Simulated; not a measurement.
# OCH2, LC-ωPBE: a self-consistent calculation at fixed positions

Program: an electronic-structure code (development build), plane waves with its own PAW datasets. The system is an isolated atom, molecule or cluster in a periodic box.

## Input

Lengths are in Å, energies in eV and positions fractional. Keys for the starting density, mixing and convergence are left out.

```yaml
crystal:
  lattice:
    - [10.23173, 0.0, 0.0]
    - [0.0, 10.219012, 0.0]
    - [0.0, 0.0, 9.407166]
  atoms:
    - { symbol: O, position: [0.500796916, 0.404509487, 0.465415479], spin: 0.0 }
    - { symbol: C, position: [0.417933846, 0.501950928, 0.534584521], spin: 2.0 }
    - { symbol: H, position: [0.582066154, 0.401938696, 0.524809743], spin: 0.0 }
    - { symbol: H, position: [0.447639386, 0.598061304, 0.50247688], spin: 0.0 }
kpoints:
  mp_grid: { grid: [1, 1, 1], shift: [0, 0, 0] }
magnetization:
  spin_polarized: true
scf:
  occupations: { method: gaussian, width: 0.0212 }
hamiltonian:
  pseudopotentials: { kind: paw }
  xc: lc_wpbe
basis:
  ecutwfc: 420
```

## Result

- Free energy: -846.8269 eV per cell, -211.7067 eV per atom (its zero depends on the PAW datasets)
- Valence electrons: 12
- k-points at the start of the run: 1
- Spin: collinear
- Total spin moment of the cell: about 2.0 μB

Electrons near each atom are the smooth valence density's integral over a sphere (radii in Å: O 0.95, C 1.06, H 0.66). The spheres may overlap, only waves up to 11 Å⁻¹ are summed, and the values aren't ionic charges. The spin moments are the program's own, from other spheres that don't overlap.

| Atom | Electrons | Spin moment, μB |
|---|---|---|
| O 1 | 5.86 | 0.07 |
| C 2 | 3.89 | 0.34 |
| H 3 | 0.96 | 0.01 |
| H 4 | 0.87 | 0.04 |

Long-wave Fourier components of the smooth valence density, as its integral over the cell times exp(-iG·r), in electrons:

| h k l | d, Å | Re | Im |
|---|---|---|---|
| 1 0 0 | 10.232 | -10.9 | -1.83 |
| 0 1 0 | 10.219 | -10.2 | -3.32 |
| 0 0 1 | 9.407 | -11.2 | -0.38 |
| 1 1 0 | 7.230 | 9.55 | 4.95 |
| 1 -1 0 | 7.230 | 8.79 | -1.47 |
| 1 0 1 | 6.925 | 10.5 | 2.16 |
| 1 0 -1 | 6.925 | 9.78 | 1.18 |
| 0 1 1 | 6.921 | 8.74 | 3.29 |
| 0 1 -1 | 6.921 | 10.2 | 2.93 |
| 1 1 1 | 5.733 | -8.57 | -4.87 |
| 1 1 -1 | 5.733 | -9.24 | -4.33 |
| 1 -1 1 | 5.733 | -9.23 | 1.11 |
| 1 -1 -1 | 5.733 | -7.13 | 1.73 |
| 2 0 0 | 5.116 | 8.22 | 2.69 |

This state isn't known to be the ground state.
